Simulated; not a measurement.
# NiF6Pd, PBEsol: a self-consistent calculation at fixed positions

Program: an electronic-structure code (development build), plane waves with its own PAW datasets. The cell is a known structure type with other elements put in, then strained and with its atoms displaced. It was generated, and needn't be a real material.

## Input

Lengths are in Å, energies in eV and positions fractional. Keys for the starting density, mixing and convergence are left out.

```yaml
crystal:
  lattice:
    - [4.917449, 0.000769, -0.004497]
    - [-2.458058, 4.26548, 0.002855]
    - [-2.462662, 1.422218, 4.565185]
  atoms:
    - { symbol: Ni, position: [0.482524, 0.506599, 0.480353] }
    - { symbol: F, position: [0.238048, 0.114092, 0.755079] }
    - { symbol: F, position: [0.847735, 0.332723, 0.744357] }
    - { symbol: F, position: [0.619201, 0.742749, 0.730816] }
    - { symbol: F, position: [0.758634, 0.871612, 0.24195] }
    - { symbol: F, position: [0.10393, 0.586646, 0.244997] }
    - { symbol: F, position: [0.34576, 0.204924, 0.237927] }
    - { symbol: Pd, position: [0.01873, 0.960859, 0.017261] }
kpoints:
  mp_grid: { grid: [5, 5, 4], shift: [0.5, 0.5, 0.0] }
magnetization:
  spin_polarized: false
scf:
  occupations: { method: cold, width: 0.0263 }
  lower_state_search: "off"
hamiltonian:
  pseudopotentials: { kind: paw }
  xc: pbesol
basis:
  ecutwfc: 420
```

## Result

- Free energy: -17507.2307 eV per cell, -2188.4038 eV per atom (its zero depends on the PAW datasets)
- Energy extrapolated to zero smearing: -17507.2309 eV per cell
- Valence electrons: 78
- k-points at the start of the run: 51
- Spin: not polarised

Electrons near each atom are the smooth valence density's integral over a sphere (radii in Å: Ni 1.38, F 0.96, Pd 1.40). The spheres may overlap, only waves up to 11 Å⁻¹ are summed, and the values aren't ionic charges.

| Atom | Electrons |
|---|---|
| Ni 1 | 18.08 |
| F 2 | 6.74 |
| F 3 | 6.65 |
| F 4 | 6.69 |
| F 5 | 6.70 |
| F 6 | 6.78 |
| F 7 | 6.79 |
| Pd 8 | 18.64 |

Long-wave Fourier components of the smooth valence density, as its integral over the cell times exp(-iG·r), in electrons:

| h k l | d, Å | Re | Im |
|---|---|---|---|
| 0 0 1 | 4.563 | -0.89 | -3.36 |
| 0 1 0 | 4.072 | 0.28 | 2.41 |
| 1 -1 -1 | 4.069 | -1.01 | -4.80 |
| 1 0 0 | 4.067 | -0.13 | -2.75 |
| 0 1 1 | 3.621 | 32.2 | 2.69 |
| 1 0 -1 | 3.620 | 32.9 | 0.76 |
| 1 -1 0 | 3.614 | 31.0 | -1.89 |
| 1 -1 -2 | 2.670 | 17.8 | -2.19 |
| 0 1 -1 | 2.669 | 18.4 | 0.35 |
| 1 0 1 | 2.666 | 17.9 | -2.10 |
| 1 1 0 | 2.462 | 8.08 | -0.31 |
| 1 -2 -1 | 2.462 | 9.26 | 0.58 |
| 2 -1 -1 | 2.459 | 6.74 | -1.68 |
| 1 0 -2 | 2.305 | -4.67 | 1.52 |

This state isn't known to be the ground state.
